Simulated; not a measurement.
# Ni2Rh4Ag2, PBE with spin-orbit coupling: a self-consistent calculation at fixed positions

Program: an electronic-structure code (development build), plane waves with its own PAW datasets. The cell is a known structure type with other elements put in, at an estimated volume. It was generated, and needn't be a real material.

## Input

Lengths are in Å, energies in eV and positions fractional. Keys for the starting density, mixing and convergence are left out.

```yaml
crystal:
  lattice:
    - [1.647574, 2.85368, 0.0]
    - [-1.647574, 2.85368, 0.0]
    - [0.0, 0.0, 13.439733]
  atoms:
    - { symbol: Ni, position: [0.0, 0.0, 0.0], spin: 2, spin_axis: [0.0, 0.0, 1.0] }
    - { symbol: Ni, position: [0.0, 0.0, 0.5], spin: 2, spin_axis: [0.0, 0.0, 1.0] }
    - { symbol: Rh, position: [0.3333, 0.3334, 0.0833], spin: 1, spin_axis: [0.0, 0.0, 1.0] }
    - { symbol: Rh, position: [0.6666, 0.6667, 0.5833], spin: 1, spin_axis: [0.0, 0.0, 1.0] }
    - { symbol: Rh, position: [0.3333, 0.3334, 0.4167], spin: 1, spin_axis: [0.0, 0.0, 1.0] }
    - { symbol: Rh, position: [0.6667, 0.6667, 0.9167], spin: 1, spin_axis: [0.0, 0.0, 1.0] }
    - { symbol: Ag, position: [0.3333, 0.3334, 0.25] }
    - { symbol: Ag, position: [0.6666, 0.6667, 0.75] }
kpoints:
  mp_grid: { grid: [6, 6, 2], shift: [0.0, 0.0, 0.0] }
magnetization:
  noncollinear: true
  spin_orbit: true
scf:
  occupations: { method: fermi_dirac }
hamiltonian:
  pseudopotentials: { kind: paw_fr }
  xc: pbe
basis:
  ecutwfc: 420
```

## Result

- Free energy: -52472.2853 eV per cell, -6559.0357 eV per atom (its zero depends on the PAW datasets)
- Energy extrapolated to zero smearing: -52472.0862 eV per cell
- Valence electrons: 142
- k-points at the start of the run: 72
- Spin: spinor wavefunctions, with every site's spin moment under 0.01 μB

Electrons near each atom are the smooth valence density's integral over a sphere (radii in Å: Ni 1.38, Rh 1.40, Ag 1.40). The spheres may overlap, only waves up to 11 Å⁻¹ are summed, and the values aren't ionic charges.

| Atom | Electrons |
|---|---|
| Ni 1 | 19.11 |
| Ni 2 | 19.11 |
| Rh 3 | 16.73 |
| Rh 4 | 16.73 |
| Rh 5 | 16.73 |
| Rh 6 | 16.73 |
| Ag 7 | 18.45 |
| Ag 8 | 18.45 |

Long-wave Fourier components of the smooth valence density, as its integral over the cell times exp(-iG·r), in electrons:

| h k l | d, Å | Re | Im |
|---|---|---|---|
| 0 0 2 | 6.720 | 29.8 | 0.00 |
| 0 0 4 | 3.360 | 32.6 | 0.00 |
| 0 1 0 | 2.854 | -6.08 | 0.01 |
| 1 0 0 | 2.854 | -6.08 | -0.01 |
| 1 1 0 | 2.854 | -6.07 | 0.00 |
| 0 1 1 | 2.791 | -38.0 | 0.01 |
| 0 1 -1 | 2.791 | 38.0 | -0.01 |
| 1 0 1 | 2.791 | -38.0 | -0.01 |
| 1 0 -1 | 2.791 | 38.0 | 0.01 |
| 1 1 1 | 2.791 | 38.0 | 0.00 |
| 1 1 -1 | 2.791 | -38.0 | 0.01 |
| 0 1 2 | 2.627 | 27.1 | 0.00 |
| 0 1 -2 | 2.627 | 27.1 | 0.00 |
| 1 0 2 | 2.627 | 27.1 | 0.01 |

This state isn't known to be the ground state.
